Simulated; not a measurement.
# Bi2Te6Ge3P, PBE: a self-consistent calculation at fixed positions

Program: an electronic-structure code (development build), plane waves with its own PAW datasets. The cell is a crystal's, with a point defect. It was generated, and needn't be a real material.

## Input

Lengths are in Å, energies in eV and positions fractional. Keys for the starting density, mixing and convergence are left out.

```yaml
crystal:
  lattice:
    - [2.24032, 3.759659, 0.02183]
    - [-2.156784, 3.71143, -0.011172]
    - [0.131547, -2.460644, 21.095748]
  atoms:
    - { symbol: Bi, position: [0.997076, 0.999952, 0.999913] }
    - { symbol: Te, position: [0.087091, 0.096245, 0.268546] }
    - { symbol: Te, position: [0.340357, 0.369229, 0.085268] }
    - { symbol: Te, position: [0.64028, 0.630985, 0.914522] }
    - { symbol: Bi, position: [0.268557, 0.291706, 0.832401] }
    - { symbol: Te, position: [0.898735, 0.906589, 0.7336] }
    - { symbol: Te, position: [0.809909, 0.810552, 0.433917] }
    - { symbol: Ge, position: [0.767123, 0.700839, 0.177616] }
    - { symbol: Ge, position: [0.426364, 0.458222, 0.35648] }
    - { symbol: Te, position: [0.201933, 0.159272, 0.563083] }
    - { symbol: Ge, position: [0.542244, 0.577526, 0.655894] }
    - { symbol: P, position: [0.530128, 0.469262, 0.507825] }
kpoints:
  mp_grid: { grid: [5, 5, 1], shift: [0.5, 0.0, 0.5] }
magnetization:
  spin_polarized: false
scf:
  occupations: { method: fermi_dirac }
  lower_state_search: "off"
hamiltonian:
  pseudopotentials: { kind: paw }
  xc: pbe
basis:
  ecutwfc: 420
```

## Result

- Free energy: -80312.0064 eV per cell, -6692.6672 eV per atom (its zero depends on the PAW datasets)
- Energy extrapolated to zero smearing: -80311.8940 eV per cell
- Valence electrons: 173
- k-points at the start of the run: 13
- Spin: not polarised

Electrons near each atom are the smooth valence density's integral over a sphere (radii in Å: Bi 1.40, Te 1.40, Ge 1.40, P 1.39). The spheres may overlap, only waves up to 11 Å⁻¹ are summed, and the values aren't ionic charges.

| Atom | Electrons |
|---|---|
| Bi 1 | 12.78 |
| Te 2 | 14.01 |
| Te 3 | 14.06 |
| Te 4 | 14.16 |
| Bi 5 | 12.75 |
| Te 6 | 14.04 |
| Te 7 | 14.02 |
| Ge 8 | 12.42 |
| Ge 9 | 12.51 |
| Te 10 | 14.04 |
| Ge 11 | 12.54 |
| P 12 | 4.24 |

Long-wave Fourier components of the smooth valence density, as its integral over the cell times exp(-iG·r), in electrons:

| h k l | d, Å | Re | Im |
|---|---|---|---|
| 0 0 1 | 21.098 | 1.60 | 1.01 |
| 0 0 2 | 10.549 | 0.72 | 2.50 |
| 0 0 3 | 7.032 | 5.86 | -0.29 |
| 0 0 4 | 5.274 | -4.62 | 2.98 |
| 0 0 5 | 4.220 | -1.30 | -0.17 |
| 1 0 0 | 3.822 | 0.03 | -0.55 |
| 1 0 -1 | 3.792 | 5.28 | 5.30 |
| 0 1 0 | 3.743 | -5.07 | 3.46 |
| 0 1 -1 | 3.731 | -1.10 | -3.05 |
| 1 0 1 | 3.731 | 2.37 | -3.97 |
| 1 1 -1 | 3.728 | -5.55 | -1.03 |
| 1 1 0 | 3.710 | -2.55 | 0.54 |
| 1 0 -2 | 3.648 | -1.65 | -1.41 |
| 0 1 1 | 3.642 | -5.03 | 0.26 |

This state isn't known to be the ground state.
